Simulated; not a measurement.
# B3La3Pt6, LDA with spin-orbit coupling: a self-consistent calculation at fixed positions

Program: an electronic-structure code (development build), plane waves with its own PAW datasets. The cell is strained, with displaced atoms. It was generated, and needn't be a real material.

## Input

Lengths are in Å, energies in eV and positions fractional. Keys for the starting density, mixing and convergence are left out.

```yaml
crystal:
  lattice:
    - [5.534113, 0.025066, 0.136371]
    - [-2.745349, 4.735414, -0.179592]
    - [0.195037, -0.183981, 7.869055]
  atoms:
    - { symbol: B, position: [0.538034, 0.014635, 0.500621] }
    - { symbol: B, position: [0.508555, 0.52461, 0.840807] }
    - { symbol: B, position: [0.012856, 0.533795, 0.168434] }
    - { symbol: La, position: [0.492157, 0.982376, 0.992419] }
    - { symbol: La, position: [0.483458, 0.494839, 0.335879] }
    - { symbol: La, position: [0.984064, 0.475294, 0.679223] }
    - { symbol: Pt, position: [0.136727, 0.286015, 0.988665] }
    - { symbol: Pt, position: [0.825218, 0.142854, 0.336466] }
    - { symbol: Pt, position: [0.725693, 0.865536, 0.660927] }
    - { symbol: Pt, position: [0.848664, 0.690251, 0.009981] }
    - { symbol: Pt, position: [0.148177, 0.838359, 0.309982] }
    - { symbol: Pt, position: [0.288635, 0.162888, 0.671443] }
kpoints:
  mp_grid: { grid: [4, 4, 3], shift: [0.5, 0.5, 0.5] }
magnetization:
  noncollinear: true
  spin_orbit: true
scf:
  occupations: { method: fermi_dirac, width: 0.0183 }
hamiltonian:
  pseudopotentials: { kind: paw_fr }
  xc: lda
basis:
  ecutwfc: 420
```

## Result

- Free energy: -92371.2037 eV per cell, -7697.6003 eV per atom (its zero depends on the PAW datasets)
- Energy extrapolated to zero smearing: -92371.2020 eV per cell
- Valence electrons: 150
- k-points at the start of the run: 24
- Spin: spinor wavefunctions, with every site's spin moment under 0.01 μB

Electrons near each atom are the smooth valence density's integral over a sphere (radii in Å: B 1.15, La 1.40, Pt 1.40). The spheres may overlap, only waves up to 11 Å⁻¹ are summed, and the values aren't ionic charges.

| Atom | Electrons |
|---|---|
| B 1 | 3.27 |
| B 2 | 3.06 |
| B 3 | 3.64 |
| La 4 | 8.32 |
| La 5 | 8.27 |
| La 6 | 8.33 |
| Pt 7 | 17.16 |
| Pt 8 | 17.28 |
| Pt 9 | 17.20 |
| Pt 10 | 17.28 |
| Pt 11 | 17.35 |
| Pt 12 | 17.16 |

Long-wave Fourier components of the smooth valence density, as the integral over the cell of the density times exp(-iG·r), in electrons:

| h k l | d, Å | Re | Im |
|---|---|---|---|
| 0 0 1 | 7.855 | 2.36 | -0.03 |
| 1 0 0 | 4.800 | 18.4 | 2.49 |
| 1 -1 0 | 4.755 | 15.5 | 1.71 |
| 0 1 0 | 4.744 | 16.2 | -1.16 |
| 1 -1 1 | 4.193 | 3.01 | 14.2 |
| 0 1 -1 | 4.148 | -21.2 | 2.38 |
| 1 0 1 | 4.131 | 9.97 | -13.4 |
| 1 0 -1 | 4.061 | 8.81 | 7.13 |
| 0 1 1 | 3.979 | -9.47 | 2.64 |
| 1 -1 -1 | 3.953 | 9.69 | -20.9 |
| 0 0 2 | 3.928 | -3.16 | -0.71 |
| 1 -1 2 | 3.132 | 1.79 | -7.27 |
| 0 1 -2 | 3.098 | -12.3 | 0.16 |
| 1 0 2 | 3.069 | 3.29 | 7.07 |

This state isn't known to be the ground state.
